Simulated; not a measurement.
# Br6Ir2, PBEsol with spin-orbit coupling: a self-consistent calculation at fixed positions

Program: an electronic-structure code (development build), plane waves with its own PAW datasets. The cell is strained, with displaced atoms. It was generated, and needn't be a real material.

## Input

Lengths are in Å, energies in eV and positions fractional. Keys for the starting density, mixing and convergence are left out.

```yaml
crystal:
  lattice:
    - [6.281565, 0.008315, 0.01726]
    - [3.133537, -5.485524, -0.035447]
    - [2.010289, -0.045531, -6.020982]
  atoms:
    - { symbol: Br, position: [0.388064, 0.650522, 0.253371] }
    - { symbol: Br, position: [0.939602, 0.67777, 0.773907] }
    - { symbol: Br, position: [0.574137, 0.36059, 0.778438] }
    - { symbol: Br, position: [0.106249, 0.360456, 0.258821] }
    - { symbol: Ir, position: [0.186536, 0.652193, 0.019801] }
    - { symbol: Ir, position: [0.761221, 0.388851, 0.05156] }
    - { symbol: Br, position: [0.234574, 0.963455, 0.800567] }
    - { symbol: Br, position: [0.768037, 0.950323, 0.216663] }
kpoints:
  mp_grid: { grid: [4, 4, 3], shift: [0.0, 0.0, 0.0] }
magnetization:
  noncollinear: true
  spin_orbit: true
scf:
  occupations: { method: fermi_dirac }
hamiltonian:
  pseudopotentials: { kind: paw_fr }
  xc: pbesol
basis:
  ecutwfc: 420
```

## Result

- Free energy: -40080.6063 eV per cell, -5010.0758 eV per atom (its zero depends on the PAW datasets)
- Energy extrapolated to zero smearing: -40080.5684 eV per cell
- Valence electrons: 76
- k-points at the start of the run: 26
- Spin: spinor wavefunctions, with every site's spin moment under 0.01 μB

Electrons near each atom are the smooth valence density's integral over a sphere (radii in Å: Br 1.40, Ir 1.40). The spheres may overlap, only waves up to 11 Å⁻¹ are summed, and the values aren't ionic charges.

| Atom | Electrons |
|---|---|
| Br 1 | 6.65 |
| Br 2 | 6.09 |
| Br 3 | 6.20 |
| Br 4 | 6.19 |
| Ir 5 | 16.58 |
| Ir 6 | 15.88 |
| Br 7 | 6.22 |
| Br 8 | 6.10 |

Long-wave Fourier components of the smooth valence density, as the integral over the cell of the density times exp(-iG·r), in electrons:

| h k l | d, Å | Re | Im |
|---|---|---|---|
| 0 0 1 | 6.026 | 32.7 | -6.70 |
| 0 1 0 | 5.489 | -21.0 | 6.24 |
| 1 0 0 | 5.257 | 7.82 | -1.27 |
| 1 1 0 | 5.224 | 17.0 | 3.90 |
| 1 1 1 | 4.652 | 14.8 | 1.34 |
| 1 0 1 | 4.626 | 7.95 | -0.23 |
| 0 1 1 | 4.091 | -15.9 | 7.80 |
| 0 1 -1 | 4.026 | -13.0 | -1.43 |
| 1 0 -1 | 3.520 | 3.25 | 1.39 |
| 1 1 -1 | 3.489 | 13.1 | 1.64 |
| 1 -1 0 | 3.130 | -16.2 | -5.32 |
| 1 2 0 | 3.109 | -21.3 | 1.63 |
| 2 1 1 | 3.085 | 17.2 | -0.78 |
| 0 0 2 | 3.013 | 1.82 | -5.70 |

This state isn't known to be the ground state.
